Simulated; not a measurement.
# Cs2F2, BLYP: a self-consistent calculation at fixed positions

Program: an electronic-structure code (development build), plane waves with its own PAW datasets. The cell is strained, with displaced atoms. It was generated, and needn't be a real material.

## Input

Lengths are in Å, energies in eV and positions fractional. Keys for the starting density, mixing and convergence are left out.

```yaml
crystal:
  lattice:
    - [-2.997792, 5.980989, 3.30183]
    - [2.944401, 0.145109, 2.958221]
    - [3.078012, 3.024855, 0.011498]
  atoms:
    - { symbol: Cs, position: [0.991517, 0.003748, 6.3e-05] }
    - { symbol: Cs, position: [0.492635, 0.495886, 0.994195] }
    - { symbol: F, position: [0.265497, 0.754336, 0.496666] }
    - { symbol: F, position: [0.767375, 0.271641, 0.500562] }
kpoints:
  mp_grid: { grid: [3, 5, 5], shift: [0.0, 0.0, 0.5] }
magnetization:
  spin_polarized: false
scf:
  occupations: { method: fermi_dirac }
  lower_state_search: "off"
hamiltonian:
  pseudopotentials: { kind: paw }
  xc: blyp
basis:
  ecutwfc: 420
```

## Result

- Free energy: -13005.5368 eV per cell, -3251.3842 eV per atom (its zero depends on the PAW datasets)
- Energy extrapolated to zero smearing: -13005.5368 eV per cell
- Valence electrons: 32
- k-points at the start of the run: 38
- Spin: not polarised

Electrons near each atom are the smooth valence density's integral over a sphere (radii in Å: Cs 1.40, F 0.96). The spheres may overlap, only waves up to 11 Å⁻¹ are summed, and the values aren't ionic charges.

| Atom | Electrons |
|---|---|
| Cs 1 | 6.70 |
| Cs 2 | 6.70 |
| F 3 | 6.67 |
| F 4 | 6.67 |

Long-wave Fourier components of the smooth valence density, as the integral over the cell of the density times exp(-iG·r), in electrons:

| h k l | d, Å | Re | Im |
|---|---|---|---|
| 1 0 0 | 7.128 | 0.08 | 0.04 |
| 0 1 1 | 3.643 | 0.82 | -0.42 |
| 1 0 1 | 3.583 | -0.21 | -0.10 |
| 2 0 0 | 3.564 | -3.83 | 3.27 |
| 1 1 1 | 3.526 | -3.93 | 2.64 |
| 0 1 0 | 3.523 | -0.66 | -0.14 |
| 0 0 1 | 3.505 | -4.16 | 0.03 |
| 1 -1 0 | 3.304 | -4.53 | 0.59 |
| 1 1 0 | 3.031 | 17.2 | -1.76 |
| 1 -1 -1 | 3.020 | 17.4 | -0.15 |
| 2 0 1 | 2.966 | 16.8 | -1.51 |
| 1 0 -1 | 2.836 | 0.06 | 0.11 |
| 2 1 1 | 2.830 | -0.79 | 0.04 |
| 2 -1 0 | 2.653 | 0.42 | 0.09 |

This state isn't known to be the ground state.
